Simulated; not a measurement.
# ScGaNi2, a composed functional: a self-consistent calculation at fixed positions

Program: an electronic-structure code (development build), plane waves with its own PAW datasets. The cell is a known structure type with other elements put in, at an estimated volume. It was generated, and needn't be a real material.

## Input

Lengths are in Å, energies in eV and positions fractional. Keys for the starting density, mixing and convergence are left out.

```yaml
crystal:
  lattice:
    - [0.0, 2.977952, 2.977952]
    - [2.977952, 0.0, 2.977952]
    - [2.977952, 2.977952, 0.0]
  atoms:
    - { symbol: Sc, position: [0.5, 0.5, 0.5] }
    - { symbol: Ga, position: [0.0, 0.0, 0.0] }
    - { symbol: Ni, position: [0.25, 0.25, 0.25] }
    - { symbol: Ni, position: [0.75, 0.75, 0.75] }
kpoints:
  mp_grid: { grid: [3, 3, 3], shift: [0, 0, 0] }
magnetization:
  spin_polarized: false
scf:
  occupations: { method: fermi_dirac, width: 0.0632 }
hamiltonian:
  pseudopotentials: { kind: paw }
  xc:
    exchange: pbe
    correlation: pbe
    exx: { coeff: 0.293, omega: 0.162 }
basis:
  ecutwfc: 420
```

## Result

The hybrid ran on the mesh above. Its free energy and density were then corrected to a 5×5×5 mesh, by adding the change that a PBE run showed between the two meshes.

- Free energy: -17596.5868 eV per cell, -4399.1467 eV per atom (its zero depends on the PAW datasets)
- Valence electrons: 60
- k-points at the start of the run: 4
- Spin: not polarised

Electrons near each atom are the smooth valence density's integral over a sphere (radii in Å: Sc 1.40, Ga 1.40, Ni 1.38). The spheres may overlap, only waves up to 11 Å⁻¹ are summed, and the values aren't ionic charges.

| Atom | Electrons |
|---|---|
| Sc 1 | 9.85 |
| Ga 2 | 12.48 |
| Ni 3 | 17.99 |
| Ni 4 | 17.99 |

Long-wave Fourier components of the smooth valence density, as its integral over the cell times exp(-iG·r), in electrons:

| h k l | d, Å | Re | Im |
|---|---|---|---|
| 0 1 0 | 3.439 | 2.76 | 0.00 |
| 1 0 0 | 3.439 | 2.76 | 0.00 |
| 0 0 1 | 3.439 | 2.76 | 0.00 |
| 1 1 1 | 3.439 | 2.76 | 0.00 |
| 0 1 1 | 2.978 | -12.0 | 0.00 |
| 1 0 1 | 2.978 | -12.0 | 0.00 |
| 1 1 0 | 2.978 | -12.0 | 0.00 |
| 0 1 -1 | 2.106 | 33.4 | 0.00 |
| 1 0 -1 | 2.106 | 33.4 | 0.00 |
| 1 1 2 | 2.106 | 33.4 | 0.00 |
| 1 2 1 | 2.106 | 33.4 | 0.00 |
| 1 -1 0 | 2.106 | 33.4 | 0.00 |
| 2 1 1 | 2.106 | 33.4 | 0.00 |
| 0 2 1 | 1.796 | 2.93 | 0.00 |

This state isn't known to be the ground state.
